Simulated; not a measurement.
# Tm2Te2, r2SCAN: a self-consistent calculation at fixed positions

Program: an electronic-structure code (development build), plane waves with its own PAW datasets. The cell is a known structure type with other elements put in, at an estimated volume. It was generated, and needn't be a real material.

## Input

Lengths are in Å, energies in eV and positions fractional. Keys for the starting density, mixing and convergence are left out.

```yaml
crystal:
  lattice:
    - [3.21047209, 3.21047209, 0.0]
    - [-3.21047209, 3.21047209, 0.0]
    - [0.0, 0.0, 6.42094419]
  atoms:
    - { symbol: Tm, position: [0.0, 0.0, 0.0], spin: 1.0 }
    - { symbol: Tm, position: [0.5, 0.5, 0.5], spin: 1.0 }
    - { symbol: Te, position: [0.0, 0.0, 0.5] }
    - { symbol: Te, position: [0.5, 0.5, 0.0] }
kpoints:
  mp_grid: { grid: [4, 4, 3], shift: [0.5, 0.5, 0.5] }
magnetization:
  spin_polarized: true
scf:
  occupations: { method: fermi_dirac }
hamiltonian:
  pseudopotentials: { kind: paw }
  xc: r2scan
basis:
  ecutwfc: 500
```

## Result

- Free energy: -39842.3402 eV per cell, -9960.5851 eV per atom (its zero depends on the PAW datasets)
- Energy extrapolated to zero smearing: -39842.2645 eV per cell
- Valence electrons: 78
- k-points at the start of the run: 6
- Spin: collinear
- Total spin moment of the cell: about 2.4 μB

Electrons near each atom are the smooth valence density's integral over a sphere (radii in Å: Tm 1.40, Te 1.40). The spheres may overlap, only waves up to 11 Å⁻¹ are summed, and the values aren't ionic charges. The spin moments are the program's own, from other spheres that don't overlap.

| Atom | Electrons | Spin moment, μB |
|---|---|---|
| Tm 1 | 20.73 | 1.20 |
| Tm 2 | 20.73 | 1.20 |
| Te 3 | 14.28 | -0.01 |
| Te 4 | 14.28 | -0.01 |

Long-wave Fourier components of the smooth valence density, as its integral over the cell times exp(-iG·r), in electrons:

| h k l | d, Å | Re | Im |
|---|---|---|---|
| 0 1 1 | 3.707 | 12.8 | 0.00 |
| 0 1 -1 | 3.707 | 12.8 | 0.00 |
| 1 0 1 | 3.707 | 12.8 | 0.00 |
| 1 0 -1 | 3.707 | 12.8 | 0.00 |
| 0 0 2 | 3.211 | 52.7 | 0.00 |
| 1 1 0 | 3.211 | 52.7 | 0.00 |
| 1 -1 0 | 3.211 | 52.7 | 0.00 |
| 1 1 2 | 2.270 | 40.2 | 0.00 |
| 1 1 -2 | 2.270 | 40.2 | 0.00 |
| 1 -1 2 | 2.270 | 40.2 | 0.00 |
| 1 -1 -2 | 2.270 | 40.2 | 0.00 |
| 0 2 0 | 2.270 | 40.2 | 0.00 |
| 2 0 0 | 2.270 | 40.2 | 0.00 |
| 0 1 3 | 1.936 | 11.5 | 0.00 |

This state isn't known to be the ground state. An open f shell has many self-consistent states, and a run often ends in a higher one.
